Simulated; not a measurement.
# Mn2DySi2, PBE: a self-consistent calculation at fixed positions

Program: an electronic-structure code (development build), plane waves with its own PAW datasets. The cell is strained, with displaced atoms. It was generated, and needn't be a real material.

## Input

Lengths are in Å, energies in eV and positions fractional. Keys for the starting density, mixing and convergence are left out.

```yaml
crystal:
  lattice:
    - [0.004568, 4.034403, -0.035146]
    - [3.993926, 0.004568, -0.064724]
    - [2.085523, 2.066335, -5.443122]
  atoms:
    - { symbol: Mn, position: [0.745264, 0.259833, 0.498506] }
    - { symbol: Mn, position: [0.249812, 0.728339, 0.496762] }
    - { symbol: Dy, position: [0.005555, 0.011652, 0.002776] }
    - { symbol: Si, position: [0.388471, 0.354946, 0.24523] }
    - { symbol: Si, position: [0.630962, 0.667289, 0.746367] }
kpoints:
  mp_grid: { grid: [5, 5, 4], shift: [0.0, 0.5, 0.0] }
magnetization:
  spin_polarized: true
scf:
  occupations: { method: fermi_dirac }
hamiltonian:
  pseudopotentials: { kind: paw }
  xc: pbe
basis:
  ecutwfc: 420
```

## Result

- Free energy: -19677.2057 eV per cell, -3935.4411 eV per atom (its zero depends on the PAW datasets)
- Energy extrapolated to zero smearing: -19677.0862 eV per cell
- Valence electrons: 58
- k-points at the start of the run: 51
- Spin: collinear
- Total spin moment of the cell: about 8.7 μB

Electrons near each atom are the smooth valence density's integral over a sphere (radii in Å: Mn 1.40, Dy 1.40, Si 1.40). The spheres may overlap, only waves up to 11 Å⁻¹ are summed, and the values aren't ionic charges. The spin moments are the program's own, from other spheres that don't overlap.

| Atom | Electrons | Spin moment, μB |
|---|---|---|
| Mn 1 | 14.65 | 1.91 |
| Mn 2 | 14.62 | 2.05 |
| Dy 3 | 17.74 | 4.66 |
| Si 4 | 3.58 | -0.08 |
| Si 5 | 3.60 | -0.08 |

Long-wave Fourier components of the smooth valence density, as the integral over the cell of the density times exp(-iG·r), in electrons:

| h k l | d, Å | Re | Im |
|---|---|---|---|
| 0 0 1 | 5.391 | -9.69 | -0.69 |
| 1 0 1 | 3.800 | 12.2 | -0.67 |
| 0 1 1 | 3.784 | 13.9 | -1.05 |
| 1 0 0 | 3.757 | 11.5 | -0.35 |
| 0 1 0 | 3.705 | 10.1 | -1.01 |
| 1 1 1 | 2.840 | -6.21 | -3.08 |
| 1 -1 0 | 2.835 | -6.13 | 0.91 |
| 0 1 2 | 2.715 | 10.3 | -1.43 |
| 1 0 2 | 2.707 | 12.7 | -0.83 |
| 0 0 2 | 2.695 | 29.2 | 0.08 |
| 1 0 -1 | 2.660 | 12.8 | -0.30 |
| 0 1 -1 | 2.629 | 14.2 | -0.72 |
| 1 1 2 | 2.550 | 29.5 | -0.05 |
| 1 -1 -1 | 2.520 | 29.4 | -0.07 |

This state isn't known to be the ground state. An open f shell has many self-consistent states, and a run often ends in a higher one.
